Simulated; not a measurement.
# Cr2Cl4, LDA +U: a self-consistent calculation at fixed positions

Program: an electronic-structure code (development build), plane waves with its own PAW datasets. The cell is disordered. It was generated, and needn't be a real material.

## Input

Lengths are in Å, energies in eV and positions fractional. Keys for the starting density, mixing and convergence are left out.

```yaml
crystal:
  lattice:
    - [5.077337, -0.830024, 0.908003]
    - [0.419219, 5.509348, -0.054228]
    - [0.9299, 0.752007, 5.350677]
  atoms:
    - { symbol: Cr, position: [0.776415, 0.630505, 0.685562] }
    - { symbol: Cr, position: [0.204243, 0.212742, 0.459191] }
    - { symbol: Cl, position: [0.544884, 0.090252, 0.840204] }
    - { symbol: Cl, position: [0.113754, 0.716542, 0.031385] }
    - { symbol: Cl, position: [0.466786, 0.745376, 0.310938] }
    - { symbol: Cl, position: [0.951578, 0.229585, 0.032157] }
kpoints:
  mp_grid: { grid: [4, 4, 4], shift: [0.5, 0.5, 0.5] }
magnetization:
  spin_polarized: false
scf:
  occupations: { method: fermi_dirac }
  lower_state_search: "off"
hamiltonian:
  pseudopotentials: { kind: paw }
  xc: lda
  hubbard: { projectors: atomic, sites: [{ species: Cr, l: d, u_eff: 2.27 }] }
basis:
  ecutwfc: 420
```

## Result

- Free energy: -10809.4854 eV per cell, -1801.5809 eV per atom (its zero depends on the PAW datasets)
- Energy extrapolated to zero smearing: -10809.3923 eV per cell
- Valence electrons: 56
- k-points at the start of the run: 32
- Spin: not polarised

Electrons near each atom are the smooth valence density's integral over a sphere (radii in Å: Cr 1.40, Cl 1.28). The spheres may overlap, only waves up to 11 Å⁻¹ are summed, and the values aren't ionic charges.

| Atom | Electrons |
|---|---|
| Cr 1 | 12.42 |
| Cr 2 | 12.42 |
| Cl 3 | 6.06 |
| Cl 4 | 6.06 |
| Cl 5 | 6.06 |
| Cl 6 | 6.05 |

Eigenvalues of the Hubbard occupation matrices (for one spin):

- Cr 1 3d: 0.10 0.16 0.26 0.97 0.99
- Cr 2 3d: 0.08 0.13 0.29 0.97 0.99

Long-wave Fourier components of the smooth valence density, as the integral over the cell of the density times exp(-iG·r), in electrons:

| h k l | d, Å | Re | Im |
|---|---|---|---|
| 0 1 0 | 5.418 | -1.22 | -0.27 |
| 0 0 1 | 5.126 | -4.19 | 5.16 |
| 1 0 0 | 4.915 | 4.02 | -1.22 |
| 1 0 1 | 4.330 | -11.1 | 4.98 |
| 0 1 1 | 4.103 | -0.94 | 0.02 |
| 1 -1 0 | 3.920 | 7.20 | -2.73 |
| 0 1 -1 | 3.433 | 5.53 | 7.48 |
| 1 1 1 | 3.429 | 10.9 | 0.69 |
| 1 1 0 | 3.413 | -15.0 | -11.4 |
| 1 -1 1 | 3.339 | -5.16 | 3.09 |
| 1 0 -1 | 3.077 | 14.9 | 4.79 |
| 1 -1 -1 | 2.929 | -26.5 | 0.63 |
| 0 2 0 | 2.709 | -15.6 | -17.3 |
| 1 0 2 | 2.660 | 18.2 | -19.9 |

This state isn't known to be the ground state. Spin polarisation was switched off, and a magnetic state may lie much lower.
